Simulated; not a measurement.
# Er2I2Zn2O8H2, PBE: a self-consistent calculation at fixed positions

Program: an electronic-structure code (development build), plane waves with its own PAW datasets. The cell is a stack of two films. It was generated, and needn't be a real material.

## Input

Lengths are in Å, energies in eV and positions fractional. Keys for the starting density, mixing and convergence are left out.

```yaml
crystal:
  lattice:
    - [4.092964, -0.001156, 0.013412]
    - [0.002724, -5.965425, 0.021505]
    - [0.033593, -0.036958, 10.335503]
  atoms:
    - { symbol: Er, position: [0.173819, 0.738529, 0.171155] }
    - { symbol: Er, position: [0.669904, 0.231297, 0.079937] }
    - { symbol: I, position: [0.811374, 0.391034, 0.871075] }
    - { symbol: I, position: [0.811978, 0.885239, 0.368676] }
    - { symbol: Zn, position: [0.313274, 0.639534, 0.622781] }
    - { symbol: Zn, position: [0.321039, 0.136568, 0.61637] }
    - { symbol: O, position: [0.606067, 0.377598, 0.698324] }
    - { symbol: O, position: [0.602599, 0.883613, 0.548051] }
    - { symbol: O, position: [0.058411, 0.180538, 0.824716] }
    - { symbol: O, position: [0.047884, 0.680762, 0.423729] }
    - { symbol: O, position: [0.57367, 0.182843, 0.826402] }
    - { symbol: O, position: [0.594503, 0.66079, 0.416967] }
    - { symbol: O, position: [0.149118, 0.898271, 0.724063] }
    - { symbol: O, position: [0.152298, 0.384833, 0.505303] }
    - { symbol: H, position: [0.053731, 0.872781, 0.832289] }
    - { symbol: H, position: [0.056329, 0.379077, 0.401349] }
kpoints:
  mp_grid: { grid: [5, 3, 2], shift: [0.5, 0.5, 0.5] }
magnetization:
  spin_polarized: false
scf:
  occupations: { method: fermi_dirac }
  lower_state_search: "off"
hamiltonian:
  pseudopotentials: { kind: paw }
  xc: pbe
basis:
  ecutwfc: 420
```

## Result

- Free energy: -50375.6636 eV per cell, -3148.4790 eV per atom (its zero depends on the PAW datasets)
- Energy extrapolated to zero smearing: -50375.0451 eV per cell
- Valence electrons: 152
- k-points at the start of the run: 15
- Spin: not polarised

Electrons near each atom are the smooth valence density's integral over a sphere (radii in Å: Er 1.40, I 1.40, Zn 1.40, O 0.95, H 0.66). The spheres may overlap, only waves up to 11 Å⁻¹ are summed, and the values aren't ionic charges.

| Atom | Electrons |
|---|---|
| Er 1 | 20.05 |
| Er 2 | 20.24 |
| I 3 | 17.16 |
| I 4 | 16.97 |
| Zn 5 | 11.46 |
| Zn 6 | 11.64 |
| O 7 | 5.69 |
| O 8 | 5.67 |
| O 9 | 5.86 |
| O 10 | 5.91 |
| O 11 | 5.92 |
| O 12 | 5.85 |
| O 13 | 5.67 |
| O 14 | 5.68 |
| H 15 | 0.64 |
| H 16 | 0.70 |

Long-wave Fourier components of the smooth valence density, as its integral over the cell times exp(-iG·r), in electrons:

| h k l | d, Å | Re | Im |
|---|---|---|---|
| 0 0 1 | 10.335 | -7.92 | 5.46 |
| 0 1 0 | 5.965 | 0.46 | -0.30 |
| 0 1 1 | 5.183 | 26.8 | -37.0 |
| 0 0 2 | 5.168 | -0.71 | -13.6 |
| 0 1 -1 | 5.151 | -37.2 | -24.6 |
| 1 0 0 | 4.093 | 1.02 | 4.49 |
| 0 1 2 | 3.920 | -5.01 | -13.2 |
| 0 1 -2 | 3.892 | -5.87 | -7.65 |
| 1 0 1 | 3.814 | 9.64 | 8.65 |
| 1 0 -1 | 3.797 | -3.25 | 28.3 |
| 0 0 3 | 3.445 | -15.1 | -14.1 |
| 1 1 0 | 3.376 | 25.2 | 17.1 |
| 1 -1 0 | 3.374 | -27.9 | -14.0 |
| 1 0 2 | 3.219 | -43.1 | 32.2 |

This state isn't known to be the ground state.
